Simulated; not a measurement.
# InNSc3, r2SCAN0: a self-consistent calculation at fixed positions

Program: an electronic-structure code (development build), plane waves with its own PAW datasets. The cell is strained, with displaced atoms. It was generated, and needn't be a real material.

## Input

Lengths are in Å, energies in eV and positions fractional. Keys for the starting density, mixing and convergence are left out.

```yaml
crystal:
  lattice:
    - [4.609313, 0.016909, -0.009409]
    - [0.016909, 4.570809, 0.023787]
    - [-0.009409, 0.023787, 4.587205]
  atoms:
    - { symbol: In, position: [0.012223, 0.988967, 0.007607] }
    - { symbol: "N", position: [0.482141, 0.526792, 0.492525] }
    - { symbol: Sc, position: [0.477759, 0.505256, 0.955268] }
    - { symbol: Sc, position: [0.984812, 0.516367, 0.526437] }
    - { symbol: Sc, position: [0.499476, 0.042504, 0.515224] }
kpoints:
  mp_grid: { grid: [2, 2, 2], shift: [0, 0, 0] }
magnetization:
  spin_polarized: false
scf:
  occupations: { method: fermi_dirac }
hamiltonian:
  pseudopotentials: { kind: paw }
  xc: r2scan0
basis:
  ecutwfc: 500
```

## Result

The hybrid ran on the mesh above. Its free energy and density were then corrected to a 4×4×4 mesh, by adding the change that an r2SCAN run showed between the two meshes.

- Free energy: -12421.2901 eV per cell, -2484.2580 eV per atom (its zero depends on the PAW datasets)
- Valence electrons: 51
- k-points at the start of the run: 8
- Spin: not polarised

Electrons near each atom are the smooth valence density's integral over a sphere (radii in Å: In 1.40, N 1.02, Sc 1.40). The spheres may overlap, only waves up to 11 Å⁻¹ are summed, and the values aren't ionic charges.

| Atom | Electrons |
|---|---|
| In 1 | 11.59 |
| N 2 | 4.90 |
| Sc 3 | 9.57 |
| Sc 4 | 9.51 |
| Sc 5 | 9.51 |

Long-wave Fourier components of the smooth valence density, as the integral over the cell of the density times exp(-iG·r), in electrons:

| h k l | d, Å | Re | Im |
|---|---|---|---|
| 1 0 0 | 4.609 | -2.41 | -1.67 |
| 0 0 1 | 4.587 | -2.68 | 3.85 |
| 0 1 0 | 4.571 | -2.72 | 0.36 |
| 1 0 -1 | 3.258 | 5.43 | -0.10 |
| 1 1 0 | 3.257 | 5.39 | 2.24 |
| 0 1 1 | 3.255 | 5.56 | -1.33 |
| 1 0 1 | 3.245 | 5.63 | -3.31 |
| 1 -1 0 | 3.233 | 5.21 | -2.11 |
| 0 1 -1 | 3.221 | 5.40 | 3.78 |
| 1 1 1 | 2.662 | 19.5 | -1.15 |
| 1 -1 -1 | 2.656 | 19.6 | 2.00 |
| 1 1 -1 | 2.650 | 20.1 | -0.44 |
| 1 -1 1 | 2.630 | 19.5 | 1.30 |
| 2 0 0 | 2.305 | 22.3 | 1.99 |

This state isn't known to be the ground state.
